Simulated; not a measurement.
# AuNaO2, r2SCAN: a self-consistent calculation at fixed positions

Program: an electronic-structure code (development build), plane waves with its own PAW datasets. The cell is a known structure type with other elements put in, at an estimated volume. It was generated, and needn't be a real material.

## Input

Lengths are in Å, energies in eV and positions fractional. Keys for the starting density, mixing and convergence are left out.

```yaml
crystal:
  lattice:
    - [1.603226, 2.776866, 0.0]
    - [-1.603226, 2.776866, 0.0]
    - [0.0, -1.851244, 6.717207]
  atoms:
    - { symbol: Au, position: [0.0, 0.0, 0.0] }
    - { symbol: Na, position: [0.5, 0.5, 0.5] }
    - { symbol: O, position: [0.11215, 0.11215, 0.33645] }
    - { symbol: O, position: [0.88785, 0.88785, 0.66355] }
kpoints:
  mp_grid: { grid: [6, 6, 3], shift: [0.5, 0.5, 0.0] }
magnetization:
  spin_polarized: false
scf:
  occupations: { method: fermi_dirac, width: 0.0154 }
  lower_state_search: "off"
hamiltonian:
  pseudopotentials: { kind: paw }
  xc: r2scan
basis:
  ecutwfc: 500
```

## Result

- Free energy: -15783.3473 eV per cell, -3945.8368 eV per atom (its zero depends on the PAW datasets)
- Energy extrapolated to zero smearing: -15783.3453 eV per cell
- Valence electrons: 40
- k-points at the start of the run: 33
- Spin: not polarised

Electrons near each atom are the smooth valence density's integral over a sphere (radii in Å: Au 1.40, Na 1.40, O 0.95). The spheres may overlap, only waves up to 11 Å⁻¹ are summed, and the values aren't ionic charges.

| Atom | Electrons |
|---|---|
| Au 1 | 17.48 |
| Na 2 | 8.93 |
| O 3 | 5.39 |
| O 4 | 5.39 |

Long-wave Fourier components of the smooth valence density, as the integral over the cell of the density times exp(-iG·r), in electrons:

| h k l | d, Å | Re | Im |
|---|---|---|---|
| 0 0 1 | 6.717 | 2.75 | 0.00 |
| 0 0 2 | 3.359 | 15.3 | 0.00 |
| 0 1 0 | 2.751 | 10.5 | 0.00 |
| 1 0 0 | 2.751 | 10.5 | 0.00 |
| 1 1 -1 | 2.751 | 10.5 | 0.00 |
| 0 1 -1 | 2.677 | 18.1 | 0.00 |
| 1 0 -1 | 2.677 | 18.1 | 0.00 |
| 1 1 0 | 2.677 | 18.1 | 0.00 |
| 0 1 1 | 2.432 | 8.45 | 0.00 |
| 1 0 1 | 2.432 | 8.45 | 0.00 |
| 1 1 -2 | 2.432 | 8.44 | 0.00 |
| 0 1 -2 | 2.287 | -3.58 | 0.00 |
| 1 0 -2 | 2.287 | -3.58 | 0.00 |
| 1 1 1 | 2.287 | -3.58 | 0.00 |

This state isn't known to be the ground state.
